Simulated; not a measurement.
# Si4Tb, PBE: a self-consistent calculation at fixed positions

Program: an electronic-structure code (development build), plane waves with its own PAW datasets. The system is an isolated atom, molecule or cluster in a periodic box.

## Input

Lengths are in Å, energies in eV and positions fractional. Keys for the starting density, mixing and convergence are left out.

```yaml
crystal:
  lattice:
    - [11.319099, 0.0, 0.0]
    - [0.0, 11.319099, 0.0]
    - [0.0, 0.0, 11.319099]
  atoms:
    - { symbol: Si, position: [0.352508996, 0.592641012, 0.319387859] }
    - { symbol: Si, position: [0.352508996, 0.407358988, 0.319387859] }
    - { symbol: Si, position: [0.352508996, 0.592641012, 0.680612141] }
    - { symbol: Si, position: [0.352508996, 0.407358988, 0.680612141] }
    - { symbol: Tb, position: [0.5, 0.5, 0.5], spin: 6 }
kpoints:
  mp_grid: { grid: [1, 1, 1], shift: [0.0, 0.0, 0.0] }
magnetization:
  spin_polarized: true
scf:
  occupations: { method: fermi_dirac }
hamiltonian:
  pseudopotentials: { kind: paw }
  xc: pbe
basis:
  ecutwfc: 420
```

## Result

- Free energy: -12478.7483 eV per cell, -2495.7497 eV per atom (its zero depends on the PAW datasets)
- Energy extrapolated to zero smearing: -12478.6211 eV per cell
- Valence electrons: 35
- k-points at the start of the run: 1 (the crystal's symmetry wasn't imposed)
- Spin: collinear
- Total spin moment of the cell: about 5.2 μB

Electrons near each atom are the smooth valence density's integral over a sphere (radii in Å: Si 1.40, Tb 1.40). The spheres may overlap, only waves up to 11 Å⁻¹ are summed, and the values aren't ionic charges. The spin moments are the program's own, from other spheres that don't overlap.

| Atom | Electrons | Spin moment, μB |
|---|---|---|
| Si 1 | 3.18 | -0.05 |
| Si 2 | 3.18 | -0.05 |
| Si 3 | 3.18 | -0.04 |
| Si 4 | 3.18 | -0.04 |
| Tb 5 | 16.78 | 5.69 |

Long-wave Fourier components of the smooth valence density, as its integral over the cell times exp(-iG·r), in electrons:

| h k l | d, Å | Re | Im |
|---|---|---|---|
| 0 0 1 | 11.319 | -24.0 | 0.00 |
| 0 1 0 | 11.319 | -30.2 | 0.00 |
| 1 0 0 | 11.319 | -26.9 | -12.2 |
| 0 1 1 | 8.004 | 21.8 | 0.00 |
| 0 1 -1 | 8.004 | 21.8 | 0.00 |
| 1 0 1 | 8.004 | 20.5 | 4.86 |
| 1 0 -1 | 8.004 | 20.5 | 4.85 |
| 1 1 0 | 8.004 | 23.9 | 9.26 |
| 1 -1 0 | 8.004 | 23.9 | 9.26 |
| 1 1 1 | 6.535 | -19.0 | -3.72 |
| 1 1 -1 | 6.535 | -19.1 | -3.72 |
| 1 -1 1 | 6.535 | -19.0 | -3.72 |
| 1 -1 -1 | 6.535 | -19.1 | -3.72 |
| 0 0 2 | 5.660 | 8.45 | 0.00 |

This state isn't known to be the ground state.
